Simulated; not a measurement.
# W, a composed functional: a self-consistent calculation at fixed positions

Program: an electronic-structure code (development build), plane waves with its own PAW datasets. The cell matches entry 9006503 of the Crystallography Open Database, at 1.000 times its volume per atom.

## Input

Lengths are in Å, energies in eV and positions fractional. Keys for the starting density, mixing and convergence are left out.

```yaml
crystal:
  lattice:
    - [-1.60473166, 1.60473166, 1.60473166]
    - [1.60473166, -1.60473166, 1.60473166]
    - [1.60473166, 1.60473166, -1.60473166]
  atoms:
    - { symbol: W, position: [0.0, 0.0, 0.0] }
kpoints:
  mp_grid: { grid: [8, 8, 8], shift: [0.0, 0.0, 0.0] }
magnetization:
  spin_polarized: false
scf:
  occupations: { method: fermi_dirac }
  lower_state_search: "off"
hamiltonian:
  pseudopotentials: { kind: paw }
  xc:
    exchange: { pbe: { weight: 1.0, kappa: 0.453, mu: 0.2093 } }
    correlation: pbesol
basis:
  ecutwfc: 420
```

## Result

- Free energy: -10368.0745 eV per cell, -10368.0745 eV per atom (its zero depends on the PAW datasets)
- Energy extrapolated to zero smearing: -10368.0700 eV per cell
- Valence electrons: 14
- k-points at the start of the run: 29
- Spin: not polarised

Electrons near each atom are the smooth valence density's integral over a sphere (radii in Å: W 1.40). The spheres may overlap, only waves up to 11 Å⁻¹ are summed, and the values aren't ionic charges.

| Atom | Electrons |
|---|---|
| W 1 | 12.58 |

Long-wave Fourier components of the smooth valence density, as its integral over the cell times exp(-iG·r), in electrons:

| h k l | d, Å | Re | Im |
|---|---|---|---|
| 0 1 -1 | 2.269 | 4.90 | 0.00 |
| 1 0 0 | 2.269 | 4.90 | 0.00 |
| 0 0 1 | 2.269 | 4.90 | 0.00 |
| 0 1 0 | 2.269 | 4.90 | 0.00 |
| 1 0 -1 | 2.269 | 4.90 | 0.00 |
| 1 -1 0 | 2.269 | 4.90 | 0.00 |
| 1 1 -1 | 1.605 | 2.21 | 0.00 |
| 1 -1 1 | 1.605 | 2.21 | 0.00 |
| 1 -1 -1 | 1.605 | 2.21 | 0.00 |
| 0 1 1 | 1.310 | 1.08 | 0.00 |
| 0 1 -2 | 1.310 | 1.08 | 0.00 |
| 0 2 -1 | 1.310 | 1.08 | 0.00 |
| 1 0 1 | 1.310 | 1.08 | 0.00 |
| 1 0 -2 | 1.310 | 1.08 | 0.00 |

This state isn't known to be the ground state.
